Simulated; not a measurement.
# Pd3Os, PBE: a self-consistent calculation at fixed positions

Program: an electronic-structure code (development build), plane waves with its own PAW datasets. The cell is a known structure type with other elements put in, then strained and with its atoms displaced. It was generated, and needn't be a real material.

## Input

Lengths are in Å, energies in eV and positions fractional. Keys for the starting density, mixing and convergence are left out.

```yaml
crystal:
  lattice:
    - [3.872994, 0.008812, 0.084137]
    - [0.008812, 3.863618, -0.037406]
    - [0.084137, -0.037406, 3.912225]
  atoms:
    - { symbol: Pd, position: [0.02151, 0.503157, 0.531329] }
    - { symbol: Pd, position: [0.490717, 0.109088, 0.488628] }
    - { symbol: Pd, position: [0.527692, 0.573309, 0.974229] }
    - { symbol: Os, position: [0.005184, 0.083795, 0.900913] }
kpoints:
  mp_grid: { grid: [5, 5, 5], shift: [0.0, 0.5, 0.0] }
magnetization:
  spin_polarized: false
scf:
  occupations: { method: fermi_dirac }
  lower_state_search: "off"
hamiltonian:
  pseudopotentials: { kind: paw }
  xc: pbe
basis:
  ecutwfc: 420
```

## Result

- Free energy: -32299.4970 eV per cell, -8074.8742 eV per atom (its zero depends on the PAW datasets)
- Energy extrapolated to zero smearing: -32299.4047 eV per cell
- Valence electrons: 70
- k-points at the start of the run: 63
- Spin: not polarised

Electrons near each atom are the smooth valence density's integral over a sphere (radii in Å: Pd 1.40, Os 1.40). The spheres may overlap, only waves up to 11 Å⁻¹ are summed, and the values aren't ionic charges.

| Atom | Electrons |
|---|---|
| Pd 1 | 17.94 |
| Pd 2 | 17.72 |
| Pd 3 | 17.54 |
| Os 4 | 15.11 |

Long-wave Fourier components of the smooth valence density, as its integral over the cell times exp(-iG·r), in electrons:

| h k l | d, Å | Re | Im |
|---|---|---|---|
| 0 0 1 | 3.909 | -4.46 | 10.5 |
| 1 0 0 | 3.870 | -2.46 | -0.63 |
| 0 1 0 | 3.863 | -5.67 | -7.94 |
| 1 0 1 | 2.812 | -3.49 | 9.86 |
| 0 1 -1 | 2.775 | -2.67 | 8.14 |
| 1 1 0 | 2.741 | -3.73 | -2.82 |
| 1 -1 0 | 2.727 | -1.05 | 0.89 |
| 0 1 1 | 2.721 | -0.47 | 7.80 |
| 1 0 -1 | 2.693 | -3.61 | -2.21 |
| 1 -1 1 | 2.284 | 25.2 | 13.3 |
| 1 1 1 | 2.262 | 29.6 | -11.2 |
| 1 1 -1 | 2.227 | 23.4 | -16.9 |
| 1 -1 -1 | 2.192 | 29.1 | 6.18 |
| 0 0 2 | 1.954 | 21.8 | 5.14 |

This state isn't known to be the ground state.
